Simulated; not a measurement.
# Lu4H4Rh, a composed functional: a self-consistent calculation at fixed positions

Program: an electronic-structure code (development build), plane waves with its own PAW datasets. The cell is a known structure type with other elements put in, at an estimated volume. It was generated, and needn't be a real material.

## Input

Lengths are in Å, energies in eV and positions fractional. Keys for the starting density, mixing and convergence are left out.

```yaml
crystal:
  lattice:
    - [0.0, 0.0, 4.791242]
    - [3.691575, -3.691575, 2.395621]
    - [3.691575, 3.691575, -2.395621]
  atoms:
    - { symbol: Lu, position: [0.211, 0.184, 0.606] }
    - { symbol: Lu, position: [0.395, 0.394, 0.184] }
    - { symbol: Lu, position: [0.789, 0.816, 0.394] }
    - { symbol: Lu, position: [0.605, 0.606, 0.816] }
    - { symbol: H, position: [0.292, 0.774, 0.358] }
    - { symbol: H, position: [0.066, 0.642, 0.774] }
    - { symbol: H, position: [0.708, 0.226, 0.642] }
    - { symbol: H, position: [0.934, 0.358, 0.226] }
    - { symbol: Rh, position: [0.0, 0.0, 0.0] }
kpoints:
  mp_grid: { grid: [5, 4, 4], shift: [0.5, 0.0, 0.0] }
magnetization:
  spin_polarized: false
scf:
  occupations: { method: fermi_dirac }
  lower_state_search: "off"
hamiltonian:
  pseudopotentials: { kind: paw }
  xc: { exchange: { rpbe: 0.57, b88: 0.43 }, correlation: pbe }
basis:
  ecutwfc: 420
```

## Result

- Free energy: -65497.4927 eV per cell, -7277.4992 eV per atom (its zero depends on the PAW datasets)
- Energy extrapolated to zero smearing: -65497.3907 eV per cell
- Valence electrons: 121
- k-points at the start of the run: 42
- Spin: not polarised

Electrons near each atom are the smooth valence density's integral over a sphere (radii in Å: Lu 1.40, H 0.66, Rh 1.40). The spheres may overlap, only waves up to 11 Å⁻¹ are summed, and the values aren't ionic charges.

| Atom | Electrons |
|---|---|
| Lu 1 | 22.94 |
| Lu 2 | 22.94 |
| Lu 3 | 22.94 |
| Lu 4 | 22.94 |
| H 5 | 0.63 |
| H 6 | 0.63 |
| H 7 | 0.63 |
| H 8 | 0.63 |
| Rh 9 | 16.04 |

Long-wave Fourier components of the smooth valence density, as its integral over the cell times exp(-iG·r), in electrons:

| h k l | d, Å | Re | Im |
|---|---|---|---|
| 0 0 1 | 5.221 | -2.86 | 0.00 |
| 0 1 0 | 5.221 | -2.86 | 0.00 |
| 1 0 0 | 4.019 | -7.60 | 0.00 |
| 1 0 -1 | 4.019 | -7.60 | 0.00 |
| 1 1 0 | 4.019 | -7.60 | 0.00 |
| 1 1 -1 | 4.019 | -7.60 | 0.00 |
| 0 1 1 | 3.692 | -11.8 | 0.00 |
| 0 1 -1 | 3.692 | -11.8 | 0.00 |
| 1 0 1 | 2.719 | -5.51 | 0.00 |
| 1 0 -2 | 2.719 | 71.5 | 0.00 |
| 1 1 1 | 2.719 | 71.5 | 0.00 |
| 1 1 -2 | 2.719 | -5.51 | 0.00 |
| 1 2 0 | 2.719 | -5.51 | 0.00 |
| 1 2 -1 | 2.719 | 71.5 | 0.00 |

This state isn't known to be the ground state.
